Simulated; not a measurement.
# Co6Ge6, PBE: a self-consistent calculation at fixed positions

Program: an electronic-structure code (development build), plane waves with its own PAW datasets. The cell is a known structure type with other elements put in, at an estimated volume. It was generated, and needn't be a real material.

## Input

Lengths are in Å, energies in eV and positions fractional. Keys for the starting density, mixing and convergence are left out.

```yaml
crystal:
  lattice:
    - [5.286012, 3.051892, 0.0]
    - [5.286012, -3.051892, 0.0]
    - [0.0, 0.0, -4.901958]
  atoms:
    - { symbol: Co, position: [0.0104, 0.9896, 0.0005] }
    - { symbol: Co, position: [0.9896, 0.0104, 0.5005] }
    - { symbol: Co, position: [0.3337, 0.3329, 0.9997] }
    - { symbol: Co, position: [0.6663, 0.6671, 0.4997] }
    - { symbol: Co, position: [0.6671, 0.6663, 0.9997] }
    - { symbol: Co, position: [0.3329, 0.3337, 0.4997] }
    - { symbol: Ge, position: [0.3333, 0.6667, 0.2581] }
    - { symbol: Ge, position: [0.6667, 0.3333, 0.7581] }
    - { symbol: Ge, position: [0.6666, 0.0, 0.246] }
    - { symbol: Ge, position: [0.3334, 0.0, 0.746] }
    - { symbol: Ge, position: [0.0, 0.3334, 0.246] }
    - { symbol: Ge, position: [0.0, 0.6666, 0.746] }
kpoints:
  mp_grid: { grid: [4, 4, 4], shift: [0.0, 0.0, 0.5] }
magnetization:
  spin_polarized: false
scf:
  occupations: { method: fermi_dirac, width: 0.0335 }
  lower_state_search: "off"
hamiltonian:
  pseudopotentials: { kind: paw }
  xc: pbe
basis:
  ecutwfc: 420
```

## Result

- Free energy: -56528.3565 eV per cell, -4710.6964 eV per atom (its zero depends on the PAW datasets)
- Energy extrapolated to zero smearing: -56528.3468 eV per cell
- Valence electrons: 186
- k-points at the start of the run: 14
- Spin: not polarised

Electrons near each atom are the smooth valence density's integral over a sphere (radii in Å: Co 1.39, Ge 1.40). The spheres may overlap, only waves up to 11 Å⁻¹ are summed, and the values aren't ionic charges.

| Atom | Electrons |
|---|---|
| Co 1 | 17.30 |
| Co 2 | 17.30 |
| Co 3 | 17.31 |
| Co 4 | 17.31 |
| Co 5 | 17.31 |
| Co 6 | 17.31 |
| Ge 7 | 13.40 |
| Ge 8 | 13.40 |
| Ge 9 | 13.40 |
| Ge 10 | 13.40 |
| Ge 11 | 13.40 |
| Ge 12 | 13.40 |

Long-wave Fourier components of the smooth valence density, as its integral over the cell times exp(-iG·r), in electrons:

| h k l | d, Å | Re | Im |
|---|---|---|---|
| 0 1 0 | 5.286 | -0.06 | 0.00 |
| 1 0 0 | 5.286 | -0.06 | 0.00 |
| 1 1 0 | 5.286 | -0.04 | 0.00 |
| 0 1 1 | 3.594 | -0.01 | 0.33 |
| 0 1 -1 | 3.594 | 0.01 | 0.33 |
| 1 0 1 | 3.594 | 0.01 | -0.33 |
| 1 0 -1 | 3.594 | -0.01 | -0.33 |
| 1 -1 0 | 3.052 | 47.1 | 0.00 |
| 1 2 0 | 3.052 | 47.3 | 0.00 |
| 2 1 0 | 3.052 | 47.3 | 0.00 |
| 0 2 0 | 2.643 | -0.21 | 0.00 |
| 2 0 0 | 2.643 | -0.21 | 0.00 |
| 2 2 0 | 2.643 | 0.06 | 0.00 |
| 1 -1 1 | 2.591 | 45.6 | -3.31 |

This state isn't known to be the ground state.
